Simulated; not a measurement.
# GeBaP2O8, r2SCAN: a self-consistent calculation at fixed positions

Program: an electronic-structure code (development build), plane waves with its own PAW datasets. The cell matches entry 1563126 of the Crystallography Open Database, at 1.033 times its volume per atom.

## Input

Lengths are in Å, energies in eV and positions fractional. Keys for the starting density, mixing and convergence are left out.

```yaml
crystal:
  lattice:
    - [4.026592, 2.565271, 0.0]
    - [4.026592, -2.565271, 0.0]
    - [0.673398, 0.0, -7.768824]
  atoms:
    - { symbol: Ge, position: [0.0, 0.0, 0.0] }
    - { symbol: Ba, position: [0.0, 0.0, 0.5] }
    - { symbol: P, position: [0.36962, 0.36962, 0.80495] }
    - { symbol: P, position: [0.63038, 0.63038, 0.19505] }
    - { symbol: O, position: [0.2314, 0.2314, 0.9527] }
    - { symbol: O, position: [0.7686, 0.7686, 0.0473] }
    - { symbol: O, position: [0.3175, 0.3175, 0.6172] }
    - { symbol: O, position: [0.6825, 0.6825, 0.3828] }
    - { symbol: O, position: [0.7288, 0.2294, 0.826] }
    - { symbol: O, position: [0.7706, 0.2712, 0.174] }
    - { symbol: O, position: [0.2712, 0.7706, 0.174] }
    - { symbol: O, position: [0.2294, 0.7288, 0.826] }
kpoints:
  mp_grid: { grid: [4, 4, 3], shift: [0.5, 0.5, 0.0] }
magnetization:
  spin_polarized: false
scf:
  occupations: { method: methfessel_paxton, width: 0.1192 }
  lower_state_search: "off"
hamiltonian:
  pseudopotentials: { kind: paw }
  xc: r2scan
basis:
  ecutwfc: 500
```

## Result

- Free energy: -16344.1486 eV per cell, -1362.0124 eV per atom (its zero depends on the PAW datasets)
- Energy extrapolated to zero smearing: -16344.1486 eV per cell
- Valence electrons: 82
- k-points at the start of the run: 16
- Spin: not polarised

Electrons near each atom are the smooth valence density's integral over a sphere (radii in Å: Ge 1.40, Ba 1.40, P 1.39, O 0.95). The spheres may overlap, only waves up to 11 Å⁻¹ are summed, and the values aren't ionic charges.

| Atom | Electrons |
|---|---|
| Ge 1 | 14.40 |
| Ba 2 | 7.31 |
| P 3 | 9.35 |
| P 4 | 9.35 |
| O 5 | 5.98 |
| O 6 | 5.98 |
| O 7 | 5.87 |
| O 8 | 5.87 |
| O 9 | 5.96 |
| O 10 | 5.96 |
| O 11 | 5.96 |
| O 12 | 5.96 |

Long-wave Fourier components of the smooth valence density, as its integral over the cell times exp(-iG·r), in electrons:

| h k l | d, Å | Re | Im |
|---|---|---|---|
| 0 0 1 | 7.769 | 20.5 | 0.00 |
| 0 1 0 | 4.322 | 9.81 | 0.00 |
| 1 0 0 | 4.322 | 9.81 | 0.00 |
| 1 1 0 | 4.012 | 18.5 | 0.00 |
| 0 0 2 | 3.884 | 9.67 | 0.00 |
| 0 1 1 | 3.854 | 21.3 | 0.00 |
| 1 0 1 | 3.854 | 21.3 | 0.00 |
| 0 1 -1 | 3.705 | -3.29 | 0.00 |
| 1 0 -1 | 3.705 | -3.29 | 0.00 |
| 1 1 1 | 3.697 | -3.07 | 0.00 |
| 1 1 -1 | 3.445 | 22.3 | 0.00 |
| 0 1 2 | 2.958 | 12.7 | 0.00 |
| 1 0 2 | 2.958 | 12.7 | 0.00 |
| 1 1 2 | 2.919 | -2.67 | 0.00 |

This state isn't known to be the ground state.
